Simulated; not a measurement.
# Ba2CuBrO2, a composed functional: a self-consistent calculation at fixed positions

Program: an electronic-structure code (development build), plane waves with its own PAW datasets. The cell is strained, with displaced atoms. It was generated, and needn't be a real material.

## Input

Lengths are in Å, energies in eV and positions fractional. Keys for the starting density, mixing and convergence are left out.

```yaml
crystal:
  lattice:
    - [4.288242, 0.005913, -0.009427]
    - [-2.139, 3.709362, -0.000738]
    - [-2.164006, 1.220064, 9.768105]
  atoms:
    - { symbol: Ba, position: [0.698139, 0.253909, 0.218197] }
    - { symbol: Ba, position: [0.277723, 0.762443, 0.7709] }
    - { symbol: Cu, position: [0.490303, 0.539871, 0.501472] }
    - { symbol: Br, position: [0.009408, 0.03919, 0.993676] }
    - { symbol: O, position: [0.447503, 0.530941, 0.310576] }
    - { symbol: O, position: [0.529604, 0.389954, 0.660506] }
kpoints:
  mp_grid: { grid: [3, 3, 1], shift: [0, 0, 0] }
magnetization:
  spin_polarized: false
scf:
  occupations: { method: fermi_dirac }
hamiltonian:
  pseudopotentials: { kind: paw }
  xc:
    exchange: pbe
    correlation: pbe
    exx: { coeff: 0.484, omega: 0.33 }
basis:
  ecutwfc: 420
```

## Result

The hybrid ran on the mesh above. Its free energy and density were then corrected to a 5×5×2 mesh, by adding the change that a PBE run showed between the two meshes.

- Free energy: -22468.2550 eV per cell, -3744.7092 eV per atom (its zero depends on the PAW datasets)
- Valence electrons: 58
- k-points at the start of the run: 5
- Spin: not polarised

Electrons near each atom are the smooth valence density's integral over a sphere (radii in Å: Ba 1.40, Cu 1.40, Br 1.40, O 0.95). The spheres may overlap, only waves up to 11 Å⁻¹ are summed, and the values aren't ionic charges.

| Atom | Electrons |
|---|---|
| Ba 1 | 7.41 |
| Ba 2 | 7.38 |
| Cu 3 | 19.71 |
| Br 4 | 6.22 |
| O 5 | 5.69 |
| O 6 | 5.86 |

Long-wave Fourier components of the smooth valence density, as its integral over the cell times exp(-iG·r), in electrons:

| h k l | d, Å | Re | Im |
|---|---|---|---|
| 0 0 1 | 9.765 | -14.6 | -0.01 |
| 0 0 2 | 4.883 | 3.60 | -1.95 |
| 1 0 0 | 3.686 | -24.1 | -2.09 |
| 0 1 0 | 3.684 | -20.3 | 0.59 |
| 1 -1 -1 | 3.681 | -19.8 | -1.80 |
| 1 0 -1 | 3.608 | 17.1 | 0.19 |
| 0 1 1 | 3.596 | 17.6 | -1.99 |
| 1 -1 0 | 3.594 | 17.5 | 3.06 |
| 0 1 -1 | 3.315 | 26.4 | -5.27 |
| 1 -1 -2 | 3.312 | 26.5 | 5.48 |
| 1 0 1 | 3.308 | 28.0 | 1.87 |
| 0 0 3 | 3.255 | -6.41 | 3.07 |
| 1 0 -2 | 3.147 | -8.88 | -2.03 |
| 0 1 2 | 3.132 | -12.2 | 4.16 |

This state isn't known to be the ground state.
